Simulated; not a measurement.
# Hg4P2, PBE with spin-orbit coupling: a self-consistent calculation at fixed positions

Program: an electronic-structure code (development build), plane waves with its own PAW datasets. The cell is a known structure type with other elements put in, at an estimated volume. It was generated, and needn't be a real material.

## Input

Lengths are in Å, energies in eV and positions fractional. Keys for the starting density, mixing and convergence are left out.

```yaml
crystal:
  lattice:
    - [0.0, 4.147622, 4.147622]
    - [4.147622, 0.0, 4.147622]
    - [4.147622, 4.147622, 0.0]
  atoms:
    - { symbol: Hg, position: [0.0, 0.0, 0.0] }
    - { symbol: Hg, position: [0.5, 0.0, 0.0] }
    - { symbol: Hg, position: [0.0, 0.0, 0.5] }
    - { symbol: Hg, position: [0.0, 0.5, 0.0] }
    - { symbol: P, position: [0.375, 0.375, 0.375] }
    - { symbol: P, position: [0.625, 0.625, 0.625] }
kpoints:
  mp_grid: { grid: [4, 4, 4], shift: [0.0, 0.0, 0.0] }
magnetization:
  noncollinear: true
  spin_orbit: true
scf:
  occupations: { method: fermi_dirac, width: 0.0177 }
hamiltonian:
  pseudopotentials: { kind: paw_fr }
  xc: pbe
total_charge: 2
basis:
  ecutwfc: 420
```

## Result

- Free energy: -56944.9805 eV per cell, -9490.8301 eV per atom (its zero depends on the PAW datasets)
- Energy extrapolated to zero smearing: -56944.9737 eV per cell
- Valence electrons: 88
- k-points at the start of the run: 8
- Spin: spinor wavefunctions, with every site's spin moment under 0.01 μB

Electrons near each atom are the smooth valence density's integral over a sphere (radii in Å: Hg 1.40, P 1.39). The spheres may overlap, only waves up to 11 Å⁻¹ are summed, and the values aren't ionic charges.

| Atom | Electrons |
|---|---|
| Hg 1 | 18.36 |
| Hg 2 | 18.36 |
| Hg 3 | 18.36 |
| Hg 4 | 18.36 |
| P 5 | 3.53 |
| P 6 | 3.53 |

Long-wave Fourier components of the smooth valence density, as its integral over the cell times exp(-iG·r), in electrons:

| h k l | d, Å | Re | Im |
|---|---|---|---|
| 0 0 1 | 4.789 | 28.1 | 0.00 |
| 0 1 0 | 4.789 | 28.1 | 0.00 |
| 1 0 0 | 4.789 | 28.1 | 0.00 |
| 1 1 1 | 4.789 | -28.1 | 0.00 |
| 0 1 -1 | 2.933 | 2.98 | 0.00 |
| 1 0 -1 | 2.933 | 2.98 | 0.00 |
| 1 1 2 | 2.933 | -2.98 | 0.00 |
| 1 2 1 | 2.933 | -2.98 | 0.00 |
| 1 -1 0 | 2.933 | 2.98 | 0.00 |
| 2 1 1 | 2.933 | -2.98 | 0.00 |
| 0 1 2 | 2.501 | 22.1 | 0.00 |
| 0 2 1 | 2.501 | 22.1 | 0.00 |
| 1 0 2 | 2.501 | 22.1 | 0.00 |
| 1 1 -1 | 2.501 | -22.1 | 0.00 |

A later search on this cell and these settings reached a state 2.3 meV per atom lower, so the state above isn't the ground state.
